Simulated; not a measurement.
# SrS, a composed functional: a self-consistent calculation at fixed positions

Program: an electronic-structure code (development build), plane waves with its own PAW datasets. The cell is a known structure type with other elements put in, then strained and with its atoms displaced. It was generated, and needn't be a real material.

## Input

Lengths are in Å, energies in eV and positions fractional. Keys for the starting density, mixing and convergence are left out.

```yaml
crystal:
  lattice:
    - [0.006609, 3.025012, 3.015207]
    - [3.025016, -0.004517, 3.026333]
    - [3.019234, 3.030356, 0.001265]
  atoms:
    - { symbol: Sr, position: [0.998667, 0.00179, 0.020885] }
    - { symbol: S, position: [0.486851, 0.494108, 0.505453] }
kpoints:
  mp_grid: { grid: [5, 5, 5], shift: [0.0, 0.0, 0.0] }
magnetization:
  spin_polarized: false
scf:
  occupations: { method: tetrahedron }
  lower_state_search: "off"
hamiltonian:
  pseudopotentials: { kind: paw }
  xc: { exchange: { pbe: 0.73, slater: 0.27 }, correlation: pbe }
basis:
  ecutwfc: 420
```

## Result

- Free energy: -4398.6610 eV per cell, -2199.3305 eV per atom (its zero depends on the PAW datasets)
- Valence electrons: 16
- k-points at the start of the run: 63
- Spin: not polarised

Electrons near each atom are the smooth valence density's integral over a sphere (radii in Å: Sr 1.40, S 1.32). The spheres may overlap, only waves up to 11 Å⁻¹ are summed, and the values aren't ionic charges.

| Atom | Electrons |
|---|---|
| Sr 1 | 8.03 |
| S 2 | 5.33 |

Long-wave Fourier components of the smooth valence density, as the integral over the cell of the density times exp(-iG·r), in electrons:

| h k l | d, Å | Re | Im |
|---|---|---|---|
| 0 1 0 | 3.499 | 2.05 | -0.19 |
| 1 1 1 | 3.492 | 2.02 | -1.03 |
| 0 0 1 | 3.490 | 2.00 | -0.60 |
| 1 0 0 | 3.482 | 2.06 | -0.24 |
| 1 0 1 | 3.030 | 7.40 | -0.43 |
| 1 1 0 | 3.020 | 7.39 | 0.32 |
| 0 1 1 | 3.019 | 7.36 | -0.65 |
| 0 1 -1 | 2.143 | 3.72 | 0.40 |
| 1 2 1 | 2.139 | 3.69 | -0.26 |
| 1 1 2 | 2.139 | 3.63 | -0.65 |
| 1 -1 0 | 2.138 | 3.72 | 0.10 |
| 2 1 1 | 2.135 | 3.68 | -0.16 |
| 1 0 -1 | 2.131 | 3.65 | 0.49 |
| 1 -1 1 | 1.828 | 1.39 | -0.20 |

This state isn't known to be the ground state.
